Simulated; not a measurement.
# Eu2O2, a composed functional: a self-consistent calculation at fixed positions

Program: an electronic-structure code (development build), plane waves with its own PAW datasets. The cell is strained, with displaced atoms. It was generated, and needn't be a real material.

## Input

Lengths are in Å, energies in eV and positions fractional. Keys for the starting density, mixing and convergence are left out.

```yaml
crystal:
  lattice:
    - [-2.521068, 5.046289, 2.53539]
    - [2.555628, 0.002205, 2.56554]
    - [2.563128, 2.546821, -0.005295]
  atoms:
    - { symbol: Eu, position: [0.99738, 0.008297, 0.006731] }
    - { symbol: Eu, position: [0.498946, 0.518584, 0.998485] }
    - { symbol: O, position: [0.251723, 0.742859, 0.492377] }
    - { symbol: O, position: [0.739322, 0.226761, 0.53009] }
kpoints:
  mp_grid: { grid: [3, 6, 6], shift: [0.0, 0.0, 0.5] }
magnetization:
  spin_polarized: false
scf:
  occupations: { method: fermi_dirac }
  lower_state_search: "off"
hamiltonian:
  pseudopotentials: { kind: paw }
  xc: { exchange: { slater: 0.49, rpw86: 0.51 }, correlation: pbe }
basis:
  ecutwfc: 420
```

## Result

- Free energy: -18443.9758 eV per cell, -4610.9940 eV per atom (its zero depends on the PAW datasets)
- Energy extrapolated to zero smearing: -18443.2391 eV per cell
- Valence electrons: 46
- k-points at the start of the run: 54
- Spin: not polarised

Electrons near each atom are the smooth valence density's integral over a sphere (radii in Å: Eu 1.40, O 0.95). The spheres may overlap, only waves up to 11 Å⁻¹ are summed, and the values aren't ionic charges.

| Atom | Electrons |
|---|---|
| Eu 1 | 14.81 |
| Eu 2 | 14.83 |
| O 3 | 5.56 |
| O 4 | 5.57 |

Long-wave Fourier components of the smooth valence density, as its integral over the cell times exp(-iG·r), in electrons:

| h k l | d, Å | Re | Im |
|---|---|---|---|
| 1 0 0 | 5.843 | -0.44 | 0.13 |
| 0 1 0 | 3.091 | 0.51 | 0.68 |
| 0 1 1 | 3.085 | 0.63 | 0.14 |
| 1 0 1 | 3.075 | -0.74 | -0.38 |
| 0 0 1 | 2.957 | 10.2 | 0.31 |
| 1 1 1 | 2.948 | 10.1 | -2.16 |
| 1 -1 0 | 2.945 | 10.0 | 2.41 |
| 2 0 0 | 2.922 | 10.1 | -0.06 |
| 1 1 0 | 2.561 | 24.3 | -0.21 |
| 1 -1 -1 | 2.551 | 24.2 | 1.86 |
| 2 0 1 | 2.534 | 24.1 | 0.00 |
| 1 0 -1 | 2.346 | 1.14 | 0.57 |
| 2 1 1 | 2.334 | 0.10 | 0.24 |
| 2 -1 0 | 2.328 | 0.24 | -0.34 |

This state isn't known to be the ground state.
